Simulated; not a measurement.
# Yb4P4, PBE: a self-consistent calculation at fixed positions

Program: an electronic-structure code (development build), plane waves with its own PAW datasets. The cell is strained, with displaced atoms. It was generated, and needn't be a real material.

## Input

Lengths are in Å, energies in eV and positions fractional. Keys for the starting density, mixing and convergence are left out.

```yaml
crystal:
  lattice:
    - [-2.859211, 5.507664, 2.898034]
    - [2.867795, -2.77781, 5.852608]
    - [2.818622, 2.732557, 0.00196]
  atoms:
    - { symbol: Yb, position: [0.233672, 0.366659, 0.874182] }
    - { symbol: Yb, position: [0.267135, 0.905798, 0.341644] }
    - { symbol: Yb, position: [0.723952, 0.126049, 0.69047] }
    - { symbol: Yb, position: [0.718415, 0.597875, 0.127652] }
    - { symbol: P, position: [0.998826, 0.004334, 0.997077] }
    - { symbol: P, position: [0.995422, 0.492666, 0.489101] }
    - { symbol: P, position: [0.504469, 0.746362, 0.717278] }
    - { symbol: P, position: [0.497347, 0.247659, 0.248654] }
kpoints:
  mp_grid: { grid: [3, 3, 5], shift: [0.5, 0.5, 0.5] }
magnetization:
  spin_polarized: true
scf:
  occupations: { method: fermi_dirac }
hamiltonian:
  pseudopotentials: { kind: paw }
  xc: pbe
basis:
  ecutwfc: 420
```

## Result

- Free energy: -58211.7525 eV per cell, -7276.4691 eV per atom (its zero depends on the PAW datasets)
- Energy extrapolated to zero smearing: -58211.4510 eV per cell
- Valence electrons: 116
- k-points at the start of the run: 23
- Spin: collinear
- Total spin moment of the cell: about -0.1 μB

Electrons near each atom are the smooth valence density's integral over a sphere (radii in Å: Yb 1.40, P 1.39). The spheres may overlap, only waves up to 11 Å⁻¹ are summed, and the values aren't ionic charges. The spin moments are the program's own, from other spheres that don't overlap.

| Atom | Electrons | Spin moment, μB |
|---|---|---|
| Yb 1 | 22.04 | 0.05 |
| Yb 2 | 22.04 | 0.04 |
| Yb 3 | 22.07 | -0.09 |
| Yb 4 | 22.05 | -0.06 |
| P 5 | 4.49 | 0.00 |
| P 6 | 4.48 | 0.00 |
| P 7 | 4.55 | 0.00 |
| P 8 | 4.74 | 0.00 |

Long-wave Fourier components of the smooth valence density, as its integral over the cell times exp(-iG·r), in electrons:

| h k l | d, Å | Re | Im |
|---|---|---|---|
| 0 1 0 | 7.009 | 0.99 | -7.36 |
| 1 0 0 | 6.544 | -7.94 | -0.27 |
| 1 -1 0 | 5.170 | -1.10 | -2.56 |
| 1 1 0 | 4.472 | -3.26 | -8.23 |
| 0 0 1 | 3.785 | 8.51 | 1.35 |
| 1 0 1 | 3.733 | -4.87 | 5.67 |
| 0 2 0 | 3.505 | 10.5 | -0.50 |
| 0 1 1 | 3.410 | 5.74 | -2.06 |
| 1 -1 1 | 3.333 | -10.0 | -0.43 |
| 1 -2 0 | 3.294 | -59.1 | -5.54 |
| 2 0 0 | 3.272 | -57.0 | -11.9 |
| 1 1 1 | 3.258 | -58.1 | -1.92 |
| 0 1 -1 | 3.255 | -56.9 | -4.59 |
| 2 -1 0 | 3.144 | 3.34 | 1.45 |

This state isn't known to be the ground state.
